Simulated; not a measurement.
# K3GaF6, a composed functional: a self-consistent calculation at fixed positions

Program: an electronic-structure code (development build), plane waves with its own PAW datasets. The cell is a slab in vacuum. It was generated, and needn't be a real material.

## Input

Lengths are in Å, energies in eV and positions fractional. Keys for the starting density, mixing and convergence are left out.

```yaml
crystal:
  lattice:
    - [6.006251, 0.0, 0.0]
    - [3.026819, -5.32141, 0.0]
    - [0.0, 0.0, 20.49707354]
  atoms:
    - { symbol: K, position: [0.247605, 0.322037, 0.41469335] }
    - { symbol: K, position: [0.944576, 0.979368, 0.52964655] }
    - { symbol: K, position: [0.279004, 0.246514, 0.58530666] }
    - { symbol: Ga, position: [0.625186, 0.622477, 0.47682575] }
    - { symbol: F, position: [0.762682, 0.345961, 0.41684794] }
    - { symbol: F, position: [0.458857, 0.464295, 0.52148549] }
    - { symbol: F, position: [0.48702, 0.886847, 0.52806254] }
    - { symbol: F, position: [0.733618, 0.788573, 0.42628473] }
    - { symbol: F, position: [0.321165, 0.763635, 0.41745259] }
    - { symbol: F, position: [0.89179, 0.473945, 0.51839497] }
kpoints:
  mp_grid: { grid: [4, 4, 1], shift: [0.0, 0.0, 0.0] }
magnetization:
  spin_polarized: false
scf:
  occupations: { method: gaussian, width: 0.2804 }
  lower_state_search: "off"
hamiltonian:
  pseudopotentials: { kind: paw }
  xc: { exchange: r2scan, correlation: pbesol }
efield:
  axis: 3
  dipole_correction: true
basis:
  ecutwfc: 500
```

## Result

- Free energy: -13309.5039 eV per cell, -1330.9504 eV per atom (its zero depends on the PAW datasets)
- Energy extrapolated to zero smearing: -13309.4901 eV per cell
- Valence electrons: 82
- k-points at the start of the run: 10
- Spin: not polarised

Electrons near each atom are the smooth valence density's integral over a sphere (radii in Å: K 1.40, Ga 1.40, F 0.96). The spheres may overlap, only waves up to 11 Å⁻¹ are summed, and the values aren't ionic charges.

| Atom | Electrons |
|---|---|
| K 1 | 7.79 |
| K 2 | 7.80 |
| K 3 | 7.93 |
| Ga 4 | 14.57 |
| F 5 | 6.75 |
| F 6 | 6.77 |
| F 7 | 6.85 |
| F 8 | 6.80 |
| F 9 | 6.72 |
| F 10 | 6.92 |

Long-wave Fourier components of the smooth valence density, as its integral over the cell times exp(-iG·r), in electrons:

| h k l | d, Å | Re | Im |
|---|---|---|---|
| 0 0 1 | 20.497 | -75.7 | -7.66 |
| 0 0 2 | 10.248 | 59.0 | 12.6 |
| 0 0 3 | 6.832 | -36.6 | -12.9 |
| 0 1 0 | 5.321 | -13.5 | 4.62 |
| 1 1 0 | 5.241 | -5.67 | -16.9 |
| 1 0 0 | 5.221 | -13.3 | 5.43 |
| 0 1 1 | 5.151 | 17.1 | -1.38 |
| 0 1 -1 | 5.151 | 8.41 | -9.62 |
| 0 0 4 | 5.124 | 14.9 | 8.44 |
| 1 1 1 | 5.077 | 1.01 | 14.1 |
| 1 1 -1 | 5.077 | 8.20 | 18.6 |
| 1 0 1 | 5.059 | 16.4 | -4.84 |
| 1 0 -1 | 5.059 | 8.76 | -8.02 |
| 0 1 2 | 4.723 | -18.5 | 0.45 |

This state isn't known to be the ground state.
